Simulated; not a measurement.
# Cd4Tm4, a composed functional +U: a self-consistent calculation at fixed positions

Program: an electronic-structure code (development build), plane waves with its own PAW datasets. The cell is a crystal's, with a point defect. It was generated, and needn't be a real material.

## Input

Lengths are in Å, energies in eV and positions fractional. Keys for the starting density, mixing and convergence are left out.

```yaml
crystal:
  lattice:
    - [3.622079, 0.068849, -3.533141]
    - [0.105487, 7.30241, -0.032211]
    - [3.655658, 0.036638, 3.566719]
  atoms:
    - { symbol: Cd, position: [0.017233, 0.989082, 0.998549] }
    - { symbol: Tm, position: [0.001038, 0.461671, 0.004334] }
    - { symbol: Cd, position: [0.549034, 0.986724, 0.472301] }
    - { symbol: Cd, position: [0.507307, 0.514936, 0.486545] }
    - { symbol: Cd, position: [0.980122, 0.259082, 0.516554] }
    - { symbol: Tm, position: [0.992725, 0.747649, 0.480528] }
    - { symbol: Tm, position: [0.492178, 0.238776, 0.019656] }
    - { symbol: Tm, position: [0.517789, 0.752779, 0.018305] }
kpoints:
  mp_grid: { grid: [4, 3, 4], shift: [0.5, 0.0, 0.0] }
magnetization:
  spin_polarized: false
scf:
  occupations: { method: fermi_dirac }
hamiltonian:
  pseudopotentials: { kind: paw }
  xc: { exchange: r2scan, correlation: pbe }
  hubbard:
    projectors: all-electron-ortho-atomic
    sites: [{ species: Tm, l: f, u_eff: 3.19 }]
basis:
  ecutwfc: 500
```

## Result

- Free energy: -84746.3876 eV per cell, -10593.2985 eV per atom (its zero depends on the PAW datasets)
- Energy extrapolated to zero smearing: -84746.1149 eV per cell
- Valence electrons: 172
- k-points at the start of the run: 24
- Spin: not polarised

Electrons near each atom are the smooth valence density's integral over a sphere (radii in Å: Cd 1.40, Tm 1.40). The spheres may overlap, only waves up to 11 Å⁻¹ are summed, and the values aren't ionic charges.

| Atom | Electrons |
|---|---|
| Cd 1 | 18.89 |
| Tm 2 | 21.00 |
| Cd 3 | 18.87 |
| Cd 4 | 18.91 |
| Cd 5 | 18.78 |
| Tm 6 | 20.92 |
| Tm 7 | 20.91 |
| Tm 8 | 20.92 |

Eigenvalues of the Hubbard occupation matrices (for one spin):

- Tm 2 4f: 0.36 0.99 0.99 0.99 1.00 1.00 1.00
- Tm 6 4f: 0.34 0.99 1.00 1.00 1.00 1.00 1.00
- Tm 7 4f: 0.35 0.99 0.99 1.00 1.00 1.00 1.00
- Tm 8 4f: 0.31 0.99 1.00 1.00 1.00 1.00 1.00

Long-wave Fourier components of the smooth valence density, as its integral over the cell times exp(-iG·r), in electrons:

| h k l | d, Å | Re | Im |
|---|---|---|---|
| 0 1 0 | 7.300 | -1.61 | 2.25 |
| 0 0 1 | 5.106 | 5.19 | -10.1 |
| 1 0 0 | 5.057 | 0.67 | 8.27 |
| 0 1 1 | 4.211 | 5.24 | -9.42 |
| 1 1 0 | 4.210 | -6.14 | -1.28 |
| 0 1 -1 | 4.157 | -2.81 | -7.27 |
| 1 -1 0 | 4.106 | -1.70 | 5.92 |
| 0 2 0 | 3.650 | -6.75 | 9.22 |
| 1 0 1 | 3.638 | -3.96 | -1.54 |
| 1 0 -1 | 3.550 | -5.70 | -15.4 |
| 1 1 1 | 3.294 | -2.26 | -5.19 |
| 1 -1 1 | 3.219 | -2.41 | -0.98 |
| 1 1 -1 | 3.204 | -9.99 | -10.1 |
| 1 -1 -1 | 3.181 | 2.51 | -3.28 |

This state isn't known to be the ground state.
